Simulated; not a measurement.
# IrSb, r2SCANh: a self-consistent calculation at fixed positions

Program: an electronic-structure code (development build), plane waves with its own PAW datasets. The cell is a known structure type with other elements put in, at an estimated volume. It was generated, and needn't be a real material.

## Input

Lengths are in Å, energies in eV and positions fractional. Keys for the starting density, mixing and convergence are left out.

```yaml
crystal:
  lattice:
    - [0.0, 2.938386, 2.938386]
    - [2.938386, 0.0, 2.938386]
    - [2.938386, 2.938386, 0.0]
  atoms:
    - { symbol: Ir, position: [0.0, 0.0, 0.0] }
    - { symbol: Sb, position: [0.25, 0.25, 0.25] }
kpoints:
  mp_grid: { grid: [3, 3, 3], shift: [0, 0, 0] }
magnetization:
  spin_polarized: false
scf:
  occupations: { method: fermi_dirac }
hamiltonian:
  pseudopotentials: { kind: paw }
  xc: r2scanh
basis:
  ecutwfc: 500
```

## Result

The hybrid ran on the mesh above. Its free energy and density were then corrected to a 5×5×5 mesh, by adding the change that an r2SCAN run showed between the two meshes.

- Free energy: -18445.8656 eV per cell, -9222.9328 eV per atom (its zero depends on the PAW datasets)
- Valence electrons: 32
- k-points at the start of the run: 4
- Spin: not polarised

Electrons near each atom are the smooth valence density's integral over a sphere (radii in Å: Ir 1.40, Sb 1.40). The spheres may overlap, only waves up to 11 Å⁻¹ are summed, and the values aren't ionic charges.

| Atom | Electrons |
|---|---|
| Ir 1 | 16.15 |
| Sb 2 | 13.33 |

Long-wave Fourier components of the smooth valence density, as the integral over the cell of the density times exp(-iG·r), in electrons:

| h k l | d, Å | Re | Im |
|---|---|---|---|
| 0 0 1 | 3.393 | 11.1 | -9.67 |
| 0 1 0 | 3.393 | 11.1 | -9.67 |
| 1 0 0 | 3.393 | 11.1 | -9.67 |
| 1 1 1 | 3.393 | 11.1 | 9.67 |
| 0 1 1 | 2.938 | 1.10 | 0.00 |
| 1 0 1 | 2.938 | 1.10 | 0.00 |
| 1 1 0 | 2.938 | 1.10 | 0.00 |
| 0 1 -1 | 2.078 | 12.3 | 0.00 |
| 1 0 -1 | 2.078 | 12.3 | 0.00 |
| 1 1 2 | 2.078 | 12.3 | 0.00 |
| 1 2 1 | 2.078 | 12.3 | 0.00 |
| 1 -1 0 | 2.078 | 12.3 | 0.00 |
| 2 1 1 | 2.078 | 12.3 | 0.00 |
| 0 1 2 | 1.772 | 4.43 | 4.97 |

This state isn't known to be the ground state.
